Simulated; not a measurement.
# Ni4H4Sn4Ce4, r2SCAN: a self-consistent calculation at fixed positions

Program: an electronic-structure code (development build), plane waves with its own PAW datasets. The cell is a slab in vacuum. It was generated, and needn't be a real material.

## Input

Lengths are in Å, energies in eV and positions fractional. Keys for the starting density, mixing and convergence are left out.

```yaml
crystal:
  lattice:
    - [7.164279, 0.0, 0.0]
    - [-0.16614, 8.411347, 0.0]
    - [0.0, 0.0, 19.53213093]
  atoms:
    - { symbol: Ni, position: [0.773459, 0.90412, 0.43802541] }
    - { symbol: Ni, position: [0.217177, 0.10989, 0.55750445] }
    - { symbol: Ni, position: [0.711847, 0.398851, 0.55870572] }
    - { symbol: Ni, position: [0.290058, 0.607469, 0.43981894] }
    - { symbol: H, position: [0.412584, 0.084472, 0.56470963] }
    - { symbol: H, position: [0.564941, 0.934328, 0.44971006] }
    - { symbol: H, position: [0.057204, 0.588244, 0.45129416] }
    - { symbol: H, position: [0.926904, 0.428084, 0.56306215] }
    - { symbol: Sn, position: [0.677519, 0.560368, 0.45021282] }
    - { symbol: Sn, position: [0.331299, 0.4401, 0.56481963] }
    - { symbol: Sn, position: [0.849928, 0.067696, 0.56112568] }
    - { symbol: Sn, position: [0.172123, 0.906899, 0.44632747] }
    - { symbol: Ce, position: [0.008745, 0.293367, 0.43518037] }
    - { symbol: Ce, position: [0.984787, 0.707501, 0.55136568] }
    - { symbol: Ce, position: [0.49292, 0.808724, 0.54313758] }
    - { symbol: Ce, position: [0.501313, 0.195002, 0.43848156] }
kpoints:
  mp_grid: { grid: [3, 2, 1], shift: [0.5, 0.5, 0.0] }
magnetization:
  spin_polarized: false
scf:
  occupations: { method: fermi_dirac }
  lower_state_search: standard
hamiltonian:
  pseudopotentials: { kind: paw }
  xc: r2scan
efield:
  axis: 3
  dipole_correction: true
basis:
  ecutwfc: 500
```

## Result

- Free energy: -73955.8654 eV per cell, -4622.2416 eV per atom (its zero depends on the PAW datasets)
- Energy extrapolated to zero smearing: -73955.3549 eV per cell
- Valence electrons: 180
- k-points at the start of the run: 3
- Spin: not polarised

Electrons near each atom are the smooth valence density's integral over a sphere (radii in Å: Ni 1.38, H 0.66, Sn 1.40, Ce 1.40). The spheres may overlap, only waves up to 11 Å⁻¹ are summed, and the values aren't ionic charges.

| Atom | Electrons |
|---|---|
| Ni 1 | 17.54 |
| Ni 2 | 17.68 |
| Ni 3 | 17.58 |
| Ni 4 | 17.48 |
| H 5 | 0.75 |
| H 6 | 0.75 |
| H 7 | 0.67 |
| H 8 | 0.68 |
| Sn 9 | 12.33 |
| Sn 10 | 12.18 |
| Sn 11 | 12.25 |
| Sn 12 | 12.33 |
| Ce 13 | 9.24 |
| Ce 14 | 9.35 |
| Ce 15 | 9.34 |
| Ce 16 | 9.26 |

Long-wave Fourier components of the smooth valence density, as the integral over the cell of the density times exp(-iG·r), in electrons:

| h k l | d, Å | Re | Im |
|---|---|---|---|
| 0 0 1 | 19.532 | -166 | -0.80 |
| 0 0 2 | 9.766 | 127 | 1.23 |
| 0 1 0 | 8.411 | 0.47 | 1.16 |
| 0 1 1 | 7.725 | 10.4 | -2.89 |
| 0 1 -1 | 7.725 | -11.3 | -0.76 |
| 1 0 0 | 7.163 | -0.72 | -0.36 |
| 1 0 1 | 6.725 | 1.13 | 1.01 |
| 1 0 -1 | 6.725 | 0.59 | -0.52 |
| 0 0 3 | 6.511 | -73.3 | -1.14 |
| 0 1 2 | 6.373 | -19.8 | 5.18 |
| 0 1 -2 | 6.373 | 20.7 | 1.79 |
| 1 0 2 | 5.776 | -1.66 | -1.40 |
| 1 0 -2 | 5.776 | -0.75 | 1.50 |
| 1 -1 0 | 5.507 | 17.4 | 0.29 |

This state isn't known to be the ground state. Spin polarisation was switched off, and a magnetic state may lie much lower.
